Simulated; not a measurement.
# Tl4Cr4O12, PBE +U: a self-consistent calculation at fixed positions

Program: an electronic-structure code (development build), plane waves with its own PAW datasets. The cell is a known structure type with other elements put in, at an estimated volume. It was generated, and needn't be a real material.

## Input

Lengths are in Å, energies in eV and positions fractional. Keys for the starting density, mixing and convergence are left out.

```yaml
crystal:
  lattice:
    - [2.79652833, 4.84372893, 0.0]
    - [-2.79652833, 4.84372893, 0.0]
    - [0.0, -6.45829921, 9.28470648]
  atoms:
    - { symbol: Tl, position: [0.0, 0.0, 0.0] }
    - { symbol: Tl, position: [0.0, 0.0, 0.5] }
    - { symbol: Tl, position: [0.5, 0.5, 0.25] }
    - { symbol: Tl, position: [0.5, 0.5, 0.75] }
    - { symbol: Cr, position: [0.22182, 0.22182, 0.33273], spin: 3.0 }
    - { symbol: Cr, position: [0.22182, 0.22182, 0.83273], spin: 3.0 }
    - { symbol: Cr, position: [0.72182, 0.72182, 0.08273], spin: 3.0 }
    - { symbol: Cr, position: [0.72182, 0.72182, 0.58273], spin: 3.0 }
    - { symbol: O, position: [0.40214, 0.52234, 0.43046] }
    - { symbol: O, position: [0.40214, 0.52234, 0.93046] }
    - { symbol: O, position: [0.93644, 0.40214, 0.43046] }
    - { symbol: O, position: [0.93644, 0.40214, 0.93046] }
    - { symbol: O, position: [0.52234, 0.93644, 0.43046] }
    - { symbol: O, position: [0.52234, 0.93644, 0.93046] }
    - { symbol: O, position: [0.43644, 0.02234, 0.18046] }
    - { symbol: O, position: [0.43644, 0.02234, 0.68046] }
    - { symbol: O, position: [0.02234, 0.90214, 0.18046] }
    - { symbol: O, position: [0.02234, 0.90214, 0.68046] }
    - { symbol: O, position: [0.90214, 0.43644, 0.18046] }
    - { symbol: O, position: [0.90214, 0.43644, 0.68046] }
kpoints:
  mp_grid: { grid: [4, 4, 2], shift: [0.0, 0.0, 0.0] }
magnetization:
  spin_polarized: true
scf:
  occupations: { method: fermi_dirac, width: 0.048 }
hamiltonian:
  pseudopotentials: { kind: paw }
  xc: pbe
  hubbard:
    projectors: all-electron-ortho-atomic
    sites: [{ species: Cr, l: d, u_eff: 1.84 }]
basis:
  ecutwfc: 420
```

## Result

- Free energy: -66085.1095 eV per cell, -3304.2555 eV per atom (its zero depends on the PAW datasets)
- Energy extrapolated to zero smearing: -66085.0974 eV per cell
- Valence electrons: 180
- k-points at the start of the run: 20 (the crystal's symmetry wasn't imposed)
- Spin: collinear
- Total spin moment of the cell: about 11.9 μB

Electrons near each atom are the smooth valence density's integral over a sphere (radii in Å: Tl 1.40, Cr 1.40, O 0.95). The spheres may overlap, only waves up to 11 Å⁻¹ are summed, and the values aren't ionic charges. The spin moments are the program's own, from other spheres that don't overlap.

| Atom | Electrons | Spin moment, μB |
|---|---|---|
| Tl 1 | 11.14 | 0.04 |
| Tl 2 | 11.14 | 0.04 |
| Tl 3 | 11.14 | 0.04 |
| Tl 4 | 11.14 | 0.04 |
| Cr 5 | 13.77 | 2.34 |
| Cr 6 | 13.77 | 2.34 |
| Cr 7 | 13.77 | 2.34 |
| Cr 8 | 13.77 | 2.34 |
| O 9 | 5.62 | -0.01 |
| O 10 | 5.62 | -0.01 |
| O 11 | 5.62 | -0.01 |
| O 12 | 5.62 | -0.01 |
| O 13 | 5.62 | -0.01 |
| O 14 | 5.62 | -0.01 |
| O 15 | 5.62 | -0.01 |
| O 16 | 5.62 | -0.01 |
| O 17 | 5.62 | -0.01 |
| O 18 | 5.62 | -0.01 |
| O 19 | 5.62 | -0.01 |
| O 20 | 5.62 | -0.01 |

Long-wave Fourier components of the smooth valence density, as its integral over the cell times exp(-iG·r), in electrons:

| h k l | d, Å | Re | Im |
|---|---|---|---|
| 1 1 0 | 3.976 | -17.8 | -28.1 |
| 0 1 -2 | 3.976 | -17.8 | 28.1 |
| 1 0 -2 | 3.976 | -17.8 | 28.1 |
| 0 1 2 | 2.827 | 43.8 | 10.9 |
| 1 0 2 | 2.827 | 43.8 | 10.9 |
| 1 1 -4 | 2.827 | 43.8 | -10.9 |
| 1 -1 0 | 2.796 | 41.8 | 0.00 |
| 1 2 -2 | 2.796 | 41.8 | 0.00 |
| 2 1 -2 | 2.796 | 41.8 | 0.00 |
| 1 2 0 | 2.396 | -16.2 | 13.5 |
| 2 1 0 | 2.396 | 16.2 | -13.5 |
| 1 -1 2 | 2.396 | -16.2 | 13.5 |
| 1 -1 -2 | 2.396 | 16.2 | 13.5 |
| 1 2 -4 | 2.396 | 16.2 | 13.5 |

This state isn't known to be the ground state.
